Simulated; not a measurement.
# Lu2O6B2, r2SCAN: a self-consistent calculation at fixed positions

Program: an electronic-structure code (development build), plane waves with its own PAW datasets. The cell is strained, with displaced atoms. It was generated, and needn't be a real material.

## Input

Lengths are in Å, energies in eV and positions fractional. Keys for the starting density, mixing and convergence are left out.

```yaml
crystal:
  lattice:
    - [2.46743, 4.1696, 0.012954]
    - [-2.387915, 4.123691, -0.010337]
    - [-2.388814, 1.360919, 5.227097]
  atoms:
    - { symbol: Lu, position: [0.002868, 0.996849, 0.99739] }
    - { symbol: Lu, position: [0.501338, 0.001225, 0.502772] }
    - { symbol: O, position: [0.969151, 0.780704, 0.752743] }
    - { symbol: O, position: [0.24887, 0.221593, 0.751699] }
    - { symbol: O, position: [0.532135, 0.49707, 0.753024] }
    - { symbol: O, position: [0.027823, 0.223121, 0.251655] }
    - { symbol: O, position: [0.744288, 0.77957, 0.247274] }
    - { symbol: O, position: [0.467661, 0.501429, 0.247275] }
    - { symbol: B, position: [0.251792, 0.499143, 0.748152] }
    - { symbol: B, position: [0.745778, 0.500085, 0.248835] }
kpoints:
  mp_grid: { grid: [5, 5, 4], shift: [0.0, 0.0, 0.5] }
magnetization:
  spin_polarized: false
scf:
  occupations: { method: fermi_dirac }
  lower_state_search: "off"
hamiltonian:
  pseudopotentials: { kind: paw }
  xc: r2scan
basis:
  ecutwfc: 500
```

## Result

- Free energy: -33229.2389 eV per cell, -3322.9239 eV per atom (its zero depends on the PAW datasets)
- Energy extrapolated to zero smearing: -33229.2389 eV per cell
- Valence electrons: 92
- k-points at the start of the run: 50
- Spin: not polarised

Electrons near each atom are the smooth valence density's integral over a sphere (radii in Å: Lu 1.40, O 0.95, B 1.15). The spheres may overlap, only waves up to 11 Å⁻¹ are summed, and the values aren't ionic charges.

| Atom | Electrons |
|---|---|
| Lu 1 | 23.19 |
| Lu 2 | 23.15 |
| O 3 | 5.99 |
| O 4 | 6.03 |
| O 5 | 5.99 |
| O 6 | 5.99 |
| O 7 | 6.02 |
| O 8 | 6.01 |
| B 9 | 5.68 |
| B 10 | 5.85 |

Long-wave Fourier components of the smooth valence density, as the integral over the cell of the density times exp(-iG·r), in electrons:

| h k l | d, Å | Re | Im |
|---|---|---|---|
| 0 0 1 | 5.238 | 0.40 | 0.69 |
| 1 0 0 | 4.089 | -0.17 | -0.09 |
| 0 1 1 | 4.009 | 0.00 | 1.47 |
| 1 1 0 | 4.008 | -0.02 | 0.22 |
| 1 0 -1 | 3.708 | 28.7 | -0.62 |
| 0 1 0 | 3.685 | 28.6 | 0.14 |
| 1 1 1 | 3.668 | 28.5 | -0.13 |
| 1 0 1 | 2.889 | 41.2 | -0.20 |
| 1 1 -1 | 2.851 | 41.3 | -0.14 |
| 0 1 2 | 2.843 | 41.3 | 0.29 |
| 0 0 2 | 2.619 | 4.77 | 0.12 |
| 0 1 -1 | 2.516 | -0.23 | -0.04 |
| 1 0 -2 | 2.511 | -0.03 | -1.47 |
| 1 1 2 | 2.505 | 0.09 | 1.48 |

This state isn't known to be the ground state.
